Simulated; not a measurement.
# As4H12, PBE: a self-consistent calculation at fixed positions

Program: an electronic-structure code (development build), plane waves with its own PAW datasets. The cell is a slab in vacuum. It was generated, and needn't be a real material.

## Input

Lengths are in Å, energies in eV and positions fractional. Keys for the starting density, mixing and convergence are left out.

```yaml
crystal:
  lattice:
    - [6.495284, 0.0, 0.0]
    - [0.661369, -6.486135, 0.0]
    - [0.0, 0.0, 19.103914]
  atoms:
    - { symbol: As, position: [0.247733, 0.262179, 0.208903] }
    - { symbol: As, position: [0.748401, 0.256996, 0.052699] }
    - { symbol: As, position: [0.744929, 0.757727, 0.210351] }
    - { symbol: As, position: [0.21399, 0.750852, 0.057293] }
    - { symbol: H, position: [0.493148, 0.195393, 0.135327] }
    - { symbol: H, position: [0.677696, 0.01834, 0.291981] }
    - { symbol: H, position: [0.500915, 0.80033, 0.130062] }
    - { symbol: H, position: [0.328921, 0.006563, 0.296312] }
    - { symbol: H, position: [0.179025, 0.010393, 0.291959] }
    - { symbol: H, position: [0.002345, 0.502914, 0.030153] }
    - { symbol: H, position: [0.802584, 0.015919, 0.291351] }
    - { symbol: H, position: [0.99438, 0.511292, 0.236405] }
    - { symbol: H, position: [0.506036, 0.319659, 0.136126] }
    - { symbol: H, position: [0.006667, 0.505419, 0.193192] }
    - { symbol: H, position: [0.499831, 0.686761, 0.130638] }
    - { symbol: H, position: [0.996896, 0.514842, 0.076604] }
kpoints:
  mp_grid: { grid: [3, 3, 1], shift: [0.5, 0.5, 0.0] }
magnetization:
  spin_polarized: false
scf:
  occupations: { method: fermi_dirac }
  lower_state_search: "off"
hamiltonian:
  pseudopotentials: { kind: paw }
  xc: pbe
basis:
  ecutwfc: 420
```

## Result

- Free energy: -19600.3344 eV per cell, -1225.0209 eV per atom (its zero depends on the PAW datasets)
- Energy extrapolated to zero smearing: -19600.1345 eV per cell
- Valence electrons: 72
- k-points at the start of the run: 5
- Spin: not polarised

Electrons near each atom are the smooth valence density's integral over a sphere (radii in Å: As 1.40, H 0.66). The spheres may overlap, only waves up to 11 Å⁻¹ are summed, and the values aren't ionic charges.

| Atom | Electrons |
|---|---|
| As 1 | 13.60 |
| As 2 | 13.49 |
| As 3 | 13.56 |
| As 4 | 13.49 |
| H 5 | 0.70 |
| H 6 | 0.72 |
| H 7 | 0.78 |
| H 8 | 0.61 |
| H 9 | 0.61 |
| H 10 | 0.65 |
| H 11 | 0.73 |
| H 12 | 0.70 |
| H 13 | 0.70 |
| H 14 | 0.70 |
| H 15 | 0.77 |
| H 16 | 0.64 |

Long-wave Fourier components of the smooth valence density, as its integral over the cell times exp(-iG·r), in electrons:

| h k l | d, Å | Re | Im |
|---|---|---|---|
| 0 0 1 | 19.104 | 39.2 | -47.9 |
| 0 0 2 | 9.552 | -6.81 | -35.8 |
| 0 1 0 | 6.486 | -1.05 | -0.03 |
| 1 0 0 | 6.462 | 2.48 | 0.38 |
| 0 0 3 | 6.368 | -5.39 | -3.36 |
| 0 1 1 | 6.142 | -3.29 | -0.44 |
| 0 1 -1 | 6.142 | -3.80 | 0.46 |
| 1 0 1 | 6.121 | 2.23 | 0.03 |
| 1 0 -1 | 6.121 | 2.56 | 0.66 |
| 0 1 2 | 5.366 | -2.05 | 3.66 |
| 0 1 -2 | 5.366 | -3.34 | -4.23 |
| 1 0 2 | 5.352 | 2.01 | 0.20 |
| 1 0 -2 | 5.352 | 3.09 | 0.92 |
| 1 1 0 | 4.829 | -3.21 | 3.51 |

This state isn't known to be the ground state.
